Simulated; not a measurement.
# Cu2Si2Ba, PBE: a self-consistent calculation at fixed positions

Program: an electronic-structure code (development build), plane waves with its own PAW datasets. The cell is a known structure type with other elements put in, then strained and with its atoms displaced. It was generated, and needn't be a real material.

## Input

Lengths are in Å, energies in eV and positions fractional. Keys for the starting density, mixing and convergence are left out.

```yaml
crystal:
  lattice:
    - [-0.041202, 4.361525, 0.032746]
    - [4.345002, -0.041202, -0.074499]
    - [2.240589, 2.121178, -5.206862]
  atoms:
    - { symbol: Cu, position: [0.839355, 0.291902, 0.448466] }
    - { symbol: Cu, position: [0.218097, 0.76588, 0.521466] }
    - { symbol: Si, position: [0.411139, 0.283084, 0.278712] }
    - { symbol: Si, position: [0.582086, 0.597267, 0.748249] }
    - { symbol: Ba, position: [0.002877, 0.930253, 0.020413] }
kpoints:
  mp_grid: { grid: [5, 5, 4], shift: [0.0, 0.5, 0.0] }
magnetization:
  spin_polarized: false
scf:
  occupations: { method: fermi_dirac }
  lower_state_search: "off"
hamiltonian:
  pseudopotentials: { kind: paw }
  xc: pbe
basis:
  ecutwfc: 420
```

## Result

- Free energy: -20471.9006 eV per cell, -4094.3801 eV per atom (its zero depends on the PAW datasets)
- Energy extrapolated to zero smearing: -20471.8611 eV per cell
- Valence electrons: 56
- k-points at the start of the run: 51
- Spin: not polarised

Electrons near each atom are the smooth valence density's integral over a sphere (radii in Å: Cu 1.40, Si 1.40, Ba 1.40). The spheres may overlap, only waves up to 11 Å⁻¹ are summed, and the values aren't ionic charges.

| Atom | Electrons |
|---|---|
| Cu 1 | 18.60 |
| Cu 2 | 18.73 |
| Si 3 | 3.49 |
| Si 4 | 3.17 |
| Ba 5 | 7.46 |

Long-wave Fourier components of the smooth valence density, as its integral over the cell times exp(-iG·r), in electrons:

| h k l | d, Å | Re | Im |
|---|---|---|---|
| 0 0 1 | 5.183 | -27.2 | -4.00 |
| 0 1 1 | 4.055 | -2.70 | 1.16 |
| 1 0 0 | 4.040 | 13.8 | -2.35 |
| 1 0 1 | 3.999 | -1.32 | -0.23 |
| 0 1 0 | 3.958 | 0.12 | 1.88 |
| 1 -1 0 | 3.106 | -23.0 | -2.39 |
| 1 1 1 | 3.049 | -22.1 | 9.29 |
| 0 1 2 | 2.750 | 14.2 | 0.85 |
| 1 0 -1 | 2.728 | -11.6 | 4.74 |
| 1 -1 -1 | 2.706 | 26.9 | -3.22 |
| 1 0 2 | 2.689 | 1.82 | -0.94 |
| 0 1 -1 | 2.660 | 11.4 | -0.31 |
| 1 1 2 | 2.644 | 29.2 | -4.41 |
| 1 -1 1 | 2.624 | 28.5 | 1.51 |

This state isn't known to be the ground state.
